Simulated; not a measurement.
# Fe2K2S4, LDA: a self-consistent calculation at fixed positions

Program: an electronic-structure code (development build), plane waves with its own PAW datasets. The cell matches entry 1008695 of the Crystallography Open Database, at 1.027 times its volume per atom.

## Input

Lengths are in Å, energies in eV and positions fractional. Keys for the starting density, mixing and convergence are left out.

```yaml
crystal:
  lattice:
    - [3.57229445, 5.7145614, 0.0]
    - [3.57229445, -5.7145614, 0.0]
    - [2.14728087, 0.0, -5.00997903]
  atoms:
    - { symbol: Fe, position: [0.002, 0.998, 0.75], spin: 4.0 }
    - { symbol: Fe, position: [0.998, 0.002, 0.25], spin: 4.0 }
    - { symbol: K, position: [0.359, 0.641, 0.75], spin: 0.0 }
    - { symbol: K, position: [0.641, 0.359, 0.25], spin: 0.0 }
    - { symbol: S, position: [0.295, 0.077, 0.877], spin: 0.0 }
    - { symbol: S, position: [0.923, 0.705, 0.623], spin: 0.0 }
    - { symbol: S, position: [0.705, 0.923, 0.123], spin: 0.0 }
    - { symbol: S, position: [0.077, 0.295, 0.377], spin: 0.0 }
kpoints:
  mp_grid: { grid: [3, 3, 4], shift: [0.0, 0.0, 0.5] }
magnetization:
  spin_polarized: true
scf:
  occupations: { method: fermi_dirac }
hamiltonian:
  pseudopotentials: { kind: paw }
  xc: lda
basis:
  ecutwfc: 420
```

## Result

- Free energy: -15316.5657 eV per cell, -1914.5707 eV per atom (its zero depends on the PAW datasets)
- Energy extrapolated to zero smearing: -15316.5369 eV per cell
- Valence electrons: 74
- k-points at the start of the run: 18 (the crystal's symmetry wasn't imposed)
- Spin: collinear
- Total spin moment of the cell: about 0.0 μB

Electrons near each atom are the smooth valence density's integral over a sphere (radii in Å: Fe 1.40, K 1.40, S 1.32). The spheres may overlap, only waves up to 11 Å⁻¹ are summed, and the values aren't ionic charges. The spin moments are the program's own, from other spheres that don't overlap.

| Atom | Electrons | Spin moment, μB |
|---|---|---|
| Fe 1 | 16.08 | 2.44 |
| Fe 2 | 16.08 | -2.44 |
| K 3 | 7.81 | 0.00 |
| K 4 | 7.81 | 0.00 |
| S 5 | 5.38 | 0.03 |
| S 6 | 5.38 | 0.03 |
| S 7 | 5.38 | -0.03 |
| S 8 | 5.38 | -0.03 |

Long-wave Fourier components of the smooth valence density, as its integral over the cell times exp(-iG·r), in electrons:

| h k l | d, Å | Re | Im |
|---|---|---|---|
| 1 -1 0 | 5.715 | 29.6 | 0.00 |
| 0 1 0 | 5.694 | 25.2 | 0.00 |
| 1 0 0 | 5.694 | 25.2 | 0.00 |
| 0 1 1 | 4.626 | -6.48 | 0.00 |
| 1 0 1 | 4.626 | 6.48 | 0.00 |
| 1 -1 1 | 3.767 | -1.21 | 0.00 |
| 1 -1 -1 | 3.767 | 1.21 | 0.00 |
| 1 -2 0 | 3.295 | 31.1 | 0.00 |
| 2 -1 0 | 3.295 | 31.1 | 0.00 |
| 1 1 0 | 3.283 | 26.4 | 0.00 |
| 0 1 -1 | 3.251 | 15.7 | 0.00 |
| 1 0 -1 | 3.251 | -15.7 | 0.00 |
| 1 -2 -1 | 3.043 | -2.06 | 0.00 |
| 2 -1 1 | 3.043 | 2.06 | 0.00 |

This state isn't known to be the ground state.
